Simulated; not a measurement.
# La6I6Ru2, a composed functional: a self-consistent calculation at fixed positions

Program: an electronic-structure code (development build), plane waves with its own PAW datasets. The cell is strained, with displaced atoms. It was generated, and needn't be a real material.

## Input

Lengths are in Å, energies in eV and positions fractional. Keys for the starting density, mixing and convergence are left out.

```yaml
crystal:
  lattice:
    - [9.38763448, -0.10892615, 0.0924046]
    - [-0.0506787, 4.21405408, 0.05239288]
    - [-0.62564275, 0.15903614, 12.48113822]
  atoms:
    - { symbol: La, position: [0.09566322, 0.25022458, 0.8911541] }
    - { symbol: La, position: [0.90737974, 0.74868059, 0.10890867] }
    - { symbol: La, position: [0.12233019, 0.25068513, 0.33791817] }
    - { symbol: La, position: [0.87708631, 0.7488891, 0.66186084] }
    - { symbol: La, position: [0.31810919, 0.74894922, 0.12320248] }
    - { symbol: La, position: [0.68205121, 0.24578227, 0.87775303] }
    - { symbol: I, position: [0.3892232, 0.74928681, 0.86282454] }
    - { symbol: I, position: [0.60751148, 0.24929588, 0.13799598] }
    - { symbol: I, position: [0.37702647, 0.75057631, 0.38330943] }
    - { symbol: I, position: [0.62086056, 0.2507009, 0.61679713] }
    - { symbol: I, position: [0.13643391, 0.24843716, 0.61703502] }
    - { symbol: I, position: [0.86268979, 0.74965385, 0.38237058] }
    - { symbol: Ru, position: [0.1147174, 0.25424385, 0.12571435], spin: 1.04 }
    - { symbol: Ru, position: [0.88125103, 0.74986053, 0.87480369], spin: 1.04 }
kpoints:
  mp_grid: { grid: [2, 4, 2], shift: [0.0, 0.0, 0.0] }
magnetization:
  spin_polarized: true
scf:
  occupations: { method: fermi_dirac, width: 0.0126 }
  lower_state_search: "off"
hamiltonian:
  pseudopotentials: { kind: paw }
  xc: { exchange: { rpbe: 0.29, b88: 0.71 }, correlation: pbe }
basis:
  ecutwfc: 420
```

## Result

- Free energy: -94608.6064 eV per cell, -6757.7576 eV per atom (its zero depends on the PAW datasets)
- Valence electrons: 200
- Spin: collinear
- Total spin moment of the cell: about 0.0 μB

Electrons near each atom are the smooth valence density's integral over a sphere (radii in Å: La 1.40, I 1.40, Ru 1.40). The spheres may overlap, only waves up to 11 Å⁻¹ are summed, and the values aren't ionic charges. The spin moments are the program's own, from other spheres that don't overlap.

| Atom | Electrons | Spin moment, μB |
|---|---|---|
| La 1 | 8.29 | 0.00 |
| La 2 | 8.31 | 0.00 |
| La 3 | 8.32 | -0.03 |
| La 4 | 8.31 | 0.03 |
| La 5 | 8.30 | 0.00 |
| La 6 | 8.30 | 0.00 |
| I 7 | 15.15 | 0.00 |
| I 8 | 15.15 | 0.00 |
| I 9 | 15.15 | -0.01 |
| I 10 | 15.15 | 0.01 |
| I 11 | 15.15 | 0.00 |
| I 12 | 15.15 | 0.00 |
| Ru 13 | 15.40 | 0.00 |
| Ru 14 | 15.39 | 0.00 |

Long-wave Fourier components of the smooth valence density, as its integral over the cell times exp(-iG·r), in electrons:

| h k l | d, Å | Re | Im |
|---|---|---|---|
| 0 0 1 | 12.484 | 14.4 | -0.18 |
| 1 0 0 | 9.379 | 17.8 | -0.18 |
| 1 0 -1 | 7.646 | 15.0 | 0.19 |
| 1 0 1 | 7.359 | -12.4 | -0.13 |
| 0 0 2 | 6.242 | -2.59 | 0.01 |
| 1 0 -2 | 5.294 | -0.82 | 0.00 |
| 1 0 2 | 5.103 | 1.65 | -0.09 |
| 2 0 0 | 4.689 | 1.63 | 0.07 |
| 2 0 -1 | 4.449 | 4.03 | 0.84 |
| 2 0 1 | 4.333 | 5.52 | -0.57 |
| 0 1 0 | 4.212 | -0.26 | 0.00 |
| 0 0 3 | 4.161 | -10.9 | 0.42 |
| 0 1 1 | 4.021 | 2.74 | 0.39 |
| 0 1 -1 | 3.962 | -3.12 | -0.25 |

This state isn't known to be the ground state.
